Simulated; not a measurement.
# BaAg2Hf2, r2SCAN: a self-consistent calculation at fixed positions

Program: an electronic-structure code (development build), plane waves with its own PAW datasets. The cell is a known structure type with other elements put in, at an estimated volume, with no exact symmetry. It was generated, and needn't be a real material.

## Input

Lengths are in Å, energies in eV and positions fractional. Keys for the starting density, mixing and convergence are left out.

```yaml
crystal:
  lattice:
    - [-0.0145171, 4.65012081, -0.0324203]
    - [4.65279603, -0.0145171, -0.02853639]
    - [2.35280777, 2.35605149, -5.3640822]
  atoms:
    - { symbol: Ba, position: [0.010312, 0.022985, 0.989976] }
    - { symbol: Ag, position: [0.727609, 0.249728, 0.519156] }
    - { symbol: Ag, position: [0.268697, 0.755947, 0.475286] }
    - { symbol: Hf, position: [0.338961, 0.378204, 0.251932] }
    - { symbol: Hf, position: [0.627687, 0.621263, 0.739754] }
kpoints:
  mp_grid: { grid: [4, 4, 4], shift: [0.5, 0.0, 0.5] }
magnetization:
  spin_polarized: false
scf:
  occupations: { method: fermi_dirac, width: 0.0218 }
  lower_state_search: "off"
hamiltonian:
  pseudopotentials: { kind: paw }
  xc: r2scan
basis:
  ecutwfc: 500
```

## Result

- Free energy: -52634.7698 eV per cell, -10526.9540 eV per atom (its zero depends on the PAW datasets)
- Energy extrapolated to zero smearing: -52634.7635 eV per cell
- Valence electrons: 100
- k-points at the start of the run: 32
- Spin: not polarised

Electrons near each atom are the smooth valence density's integral over a sphere (radii in Å: Ba 1.40, Ag 1.40, Hf 1.40). The spheres may overlap, only waves up to 11 Å⁻¹ are summed, and the values aren't ionic charges.

| Atom | Electrons |
|---|---|
| Ba 1 | 7.47 |
| Ag 2 | 18.44 |
| Ag 3 | 18.43 |
| Hf 4 | 24.13 |
| Hf 5 | 24.15 |

Long-wave Fourier components of the smooth valence density, as its integral over the cell times exp(-iG·r), in electrons:

| h k l | d, Å | Re | Im |
|---|---|---|---|
| 0 0 1 | 5.333 | -27.5 | -0.18 |
| 1 0 1 | 4.285 | -26.3 | -4.18 |
| 0 1 1 | 4.284 | -18.5 | -1.23 |
| 0 1 0 | 4.245 | -24.0 | -0.85 |
| 1 0 0 | 4.240 | -23.9 | -3.09 |
| 1 -1 0 | 3.299 | 13.6 | 3.30 |
| 1 1 1 | 3.278 | 13.5 | 4.01 |
| 1 0 2 | 2.844 | 28.8 | 3.86 |
| 0 1 2 | 2.842 | 22.6 | 1.22 |
| 1 1 2 | 2.817 | 27.5 | 0.58 |
| 0 1 -1 | 2.808 | 22.9 | -1.07 |
| 1 -1 1 | 2.807 | 30.2 | 1.99 |
| 1 0 -1 | 2.805 | 35.9 | 1.67 |
| 1 -1 -1 | 2.804 | 20.2 | -0.13 |

This state isn't known to be the ground state.
